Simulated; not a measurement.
# Hf2Al2Cl10, r2SCAN: a self-consistent calculation at fixed positions

Program: an electronic-structure code (development build), plane waves with its own PAW datasets. The cell is a known structure type with other elements put in, at an estimated volume. It was generated, and needn't be a real material.

## Input

Lengths are in Å, energies in eV and positions fractional. Keys for the starting density, mixing and convergence are left out.

```yaml
crystal:
  lattice:
    - [4.621979, 0.0, 0.0]
    - [2.31099, -6.354464, 0.0]
    - [0.0, 0.0, -12.300085]
  atoms:
    - { symbol: Hf, position: [0.5, 0.0, 0.0] }
    - { symbol: Hf, position: [0.5, 0.0, 0.5] }
    - { symbol: Al, position: [0.2059, 0.5882, 0.75] }
    - { symbol: Al, position: [0.7941, 0.4118, 0.25] }
    - { symbol: Cl, position: [0.3296, 0.3408, 0.8824] }
    - { symbol: Cl, position: [0.6704, 0.6592, 0.3824] }
    - { symbol: Cl, position: [0.6704, 0.6592, 0.1176] }
    - { symbol: Cl, position: [0.3296, 0.3408, 0.6176] }
    - { symbol: Cl, position: [0.0731, 0.8538, 0.8844] }
    - { symbol: Cl, position: [0.9269, 0.1462, 0.3844] }
    - { symbol: Cl, position: [0.9269, 0.1462, 0.1156] }
    - { symbol: Cl, position: [0.0731, 0.8538, 0.6156] }
    - { symbol: Cl, position: [0.6923, 0.6154, 0.75] }
    - { symbol: Cl, position: [0.3077, 0.3846, 0.25] }
kpoints:
  mp_grid: { grid: [4, 3, 2], shift: [0.0, 0.5, 0.0] }
magnetization:
  spin_polarized: false
scf:
  occupations: { method: fermi_dirac }
  lower_state_search: "off"
hamiltonian:
  pseudopotentials: { kind: paw }
  xc: r2scan
basis:
  ecutwfc: 500
```

## Result

- Free energy: -43399.4237 eV per cell, -3099.9588 eV per atom (its zero depends on the PAW datasets)
- Energy extrapolated to zero smearing: -43399.2339 eV per cell
- Valence electrons: 128
- k-points at the start of the run: 14
- Spin: not polarised

Electrons near each atom are the smooth valence density's integral over a sphere (radii in Å: Hf 1.40, Al 1.40, Cl 1.28). The spheres may overlap, only waves up to 11 Å⁻¹ are summed, and the values aren't ionic charges.

| Atom | Electrons |
|---|---|
| Hf 1 | 23.66 |
| Hf 2 | 23.66 |
| Al 3 | 2.43 |
| Al 4 | 2.43 |
| Cl 5 | 6.31 |
| Cl 6 | 6.31 |
| Cl 7 | 6.31 |
| Cl 8 | 6.31 |
| Cl 9 | 6.26 |
| Cl 10 | 6.26 |
| Cl 11 | 6.26 |
| Cl 12 | 6.26 |
| Cl 13 | 6.34 |
| Cl 14 | 6.34 |

Long-wave Fourier components of the smooth valence density, as its integral over the cell times exp(-iG·r), in electrons:

| h k l | d, Å | Re | Im |
|---|---|---|---|
| 0 1 0 | 6.354 | 35.6 | 0.00 |
| 0 0 2 | 6.150 | 35.3 | 0.00 |
| 0 1 1 | 5.646 | -8.50 | 0.00 |
| 0 1 -1 | 5.646 | 8.50 | 0.00 |
| 0 1 2 | 4.419 | 51.7 | 0.00 |
| 0 1 -2 | 4.419 | 51.7 | 0.00 |
| 1 0 0 | 4.344 | -36.2 | 0.00 |
| 1 1 0 | 4.344 | -36.2 | 0.00 |
| 1 0 1 | 4.096 | 9.84 | 0.00 |
| 1 0 -1 | 4.096 | -9.84 | 0.00 |
| 1 1 1 | 4.096 | -9.84 | 0.00 |
| 1 1 -1 | 4.096 | 9.84 | 0.00 |
| 1 0 2 | 3.548 | -34.3 | 0.00 |
| 1 0 -2 | 3.548 | -34.3 | 0.00 |

This state isn't known to be the ground state.
